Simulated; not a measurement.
# Ba2Co2S4, r2SCAN: a self-consistent calculation at fixed positions

Program: an electronic-structure code (development build), plane waves with its own PAW datasets. The cell matches entry 1005029 of the Crystallography Open Database, at 1.041 times its volume per atom.

## Input

Lengths are in Å, energies in eV and positions fractional. Keys for the starting density, mixing and convergence are left out.

```yaml
crystal:
  lattice:
    - [4.62977742, 0.0, 0.0]
    - [0.0, 4.62977742, 0.0]
    - [0.0, 0.0, 9.0629312]
  atoms:
    - { symbol: Ba, position: [0.25, 0.25, 0.6975] }
    - { symbol: Ba, position: [0.75, 0.75, 0.3025] }
    - { symbol: Co, position: [0.25, 0.25, 0.0933], spin: 3.0 }
    - { symbol: Co, position: [0.75, 0.75, 0.9067], spin: 3.0 }
    - { symbol: S, position: [0.25, 0.25, 0.3488] }
    - { symbol: S, position: [0.75, 0.75, 0.6512] }
    - { symbol: S, position: [0.75, 0.25, 0.0] }
    - { symbol: S, position: [0.25, 0.75, 0.0] }
kpoints:
  mp_grid: { grid: [4, 4, 2], shift: [0.5, 0.5, 0.5] }
magnetization:
  spin_polarized: true
scf:
  occupations: { method: fermi_dirac, width: 0.0218 }
hamiltonian:
  pseudopotentials: { kind: paw }
  xc: r2scan
basis:
  ecutwfc: 500
```

## Result

- Free energy: -25826.2960 eV per cell, -3228.2870 eV per atom (its zero depends on the PAW datasets)
- Energy extrapolated to zero smearing: -25826.2953 eV per cell
- Valence electrons: 78
- k-points at the start of the run: 16 (the crystal's symmetry wasn't imposed)
- Spin: collinear
- Total spin moment of the cell: about 5.5 μB

Electrons near each atom are the smooth valence density's integral over a sphere (radii in Å: Ba 1.40, Co 1.39, S 1.32). The spheres may overlap, only waves up to 11 Å⁻¹ are summed, and the values aren't ionic charges. The spin moments are the program's own, from other spheres that don't overlap.

| Atom | Electrons | Spin moment, μB |
|---|---|---|
| Ba 1 | 7.30 | 0.01 |
| Ba 2 | 7.30 | 0.01 |
| Co 3 | 16.36 | 2.23 |
| Co 4 | 16.31 | 2.38 |
| S 5 | 5.37 | 0.08 |
| S 6 | 5.37 | 0.08 |
| S 7 | 5.43 | 0.13 |
| S 8 | 5.43 | 0.13 |

Long-wave Fourier components of the smooth valence density, as its integral over the cell times exp(-iG·r), in electrons:

| h k l | d, Å | Re | Im |
|---|---|---|---|
| 0 0 1 | 9.063 | 26.1 | -0.02 |
| 0 1 0 | 4.630 | 0.00 | -0.04 |
| 1 0 0 | 4.630 | 0.00 | -0.04 |
| 0 0 2 | 4.532 | 7.74 | -0.01 |
| 0 1 1 | 4.123 | -12.2 | -0.02 |
| 0 1 -1 | 4.123 | 12.2 | -0.02 |
| 1 0 1 | 4.123 | -12.2 | -0.02 |
| 1 0 -1 | 4.123 | 12.2 | -0.02 |
| 1 1 0 | 3.274 | -33.9 | 0.00 |
| 1 -1 0 | 3.274 | 33.9 | 0.00 |
| 0 1 2 | 3.238 | -22.9 | -0.02 |
| 0 1 -2 | 3.238 | 22.9 | -0.02 |
| 1 0 2 | 3.238 | -22.9 | -0.02 |
| 1 0 -2 | 3.238 | 22.9 | -0.02 |

This state isn't known to be the ground state.
